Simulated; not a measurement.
# FeNi3, PBE with spin-orbit coupling: a self-consistent calculation at fixed positions

Program: an electronic-structure code (development build), plane waves with its own PAW datasets. The cell is a known structure type with other elements put in, at an estimated volume, with no exact symmetry. It was generated, and needn't be a real material.

## Input

Lengths are in Å, energies in eV and positions fractional. Keys for the starting density, mixing and convergence are left out.

```yaml
crystal:
  lattice:
    - [3.505456, -0.026982, 0.032742]
    - [-0.026982, 3.405142, 0.057077]
    - [0.032742, 0.057077, 3.490493]
  atoms:
    - { symbol: Fe, position: [0.034291, 0.94985, 0.937144], spin: 2.88, spin_axis: [-0.06079, -0.84236, -0.53548] }
    - { symbol: Ni, position: [0.047825, 0.437102, 0.454782], spin: 1.44, spin_axis: [-0.66763, -0.27082, -0.69349] }
    - { symbol: Ni, position: [0.492827, 0.977054, 0.471745], spin: 1.44, spin_axis: [-0.27737, -0.38215, -0.88149] }
    - { symbol: Ni, position: [0.532653, 0.528045, 0.973747], spin: 1.44, spin_axis: [-0.28368, 0.36473, 0.88684] }
kpoints:
  mp_grid: { grid: [5, 5, 5], shift: [0.0, 0.0, 0.5] }
magnetization:
  noncollinear: true
  spin_orbit: true
scf:
  occupations: { method: fermi_dirac }
hamiltonian:
  pseudopotentials: { kind: paw_fr }
  xc: pbe
basis:
  ecutwfc: 420
```

## Result

The moments were held by a constraint that the input above leaves out: spin_locking {"lock_directions": true}.

- Free energy: -22000.1346 eV per cell, -5500.0337 eV per atom (its zero depends on the PAW datasets)
- Energy extrapolated to zero smearing: -22000.0494 eV per cell
- Valence electrons: 70
- k-points at the start of the run: 125
- Spin: spinor wavefunctions
- Total spin moment of the cell: about (-0.6, -2.6, -2.2) μB

Electrons near each atom are the smooth valence density's integral over a sphere (radii in Å: Fe 1.40, Ni 1.38). The spheres may overlap, only waves up to 11 Å⁻¹ are summed, and the values aren't ionic charges. The spin moments are the program's own, under a smooth weight round each atom that overlaps its neighbours', so an atom can show some of a neighbour's spin and they needn't add up to the total.

| Atom | Electrons | Spin moment (x, y, z), μB |
|---|---|---|
| Fe 1 | 16.20 | -0.16, -2.21, -1.40 |
| Ni 2 | 18.19 | -0.32, -0.17, -0.36 |
| Ni 3 | 18.27 | -0.14, -0.23, -0.46 |
| Ni 4 | 18.24 | 0.00, -0.05, -0.03 |

Long-wave Fourier components of the smooth valence density, as its integral over the cell times exp(-iG·r), in electrons:

| h k l | d, Å | Re | Im |
|---|---|---|---|
| 1 0 0 | 3.505 | -2.83 | -4.66 |
| 0 0 1 | 3.489 | -2.54 | 0.50 |
| 0 1 0 | 3.403 | -1.63 | 2.84 |
| 1 0 1 | 2.496 | -2.65 | 5.23 |
| 0 1 1 | 2.478 | -6.72 | 10.5 |
| 1 -1 0 | 2.462 | -0.67 | 3.60 |
| 1 0 -1 | 2.449 | -1.25 | 3.79 |
| 1 1 0 | 2.422 | -2.82 | -6.94 |
| 0 1 -1 | 2.397 | -1.58 | 4.97 |
| 1 1 1 | 2.025 | 37.4 | 9.43 |
| 1 -1 -1 | 2.021 | 31.4 | -20.4 |
| 1 -1 1 | 2.001 | 38.6 | -3.07 |
| 1 1 -1 | 1.956 | 36.8 | -9.50 |
| 2 0 0 | 1.752 | 31.9 | -11.1 |
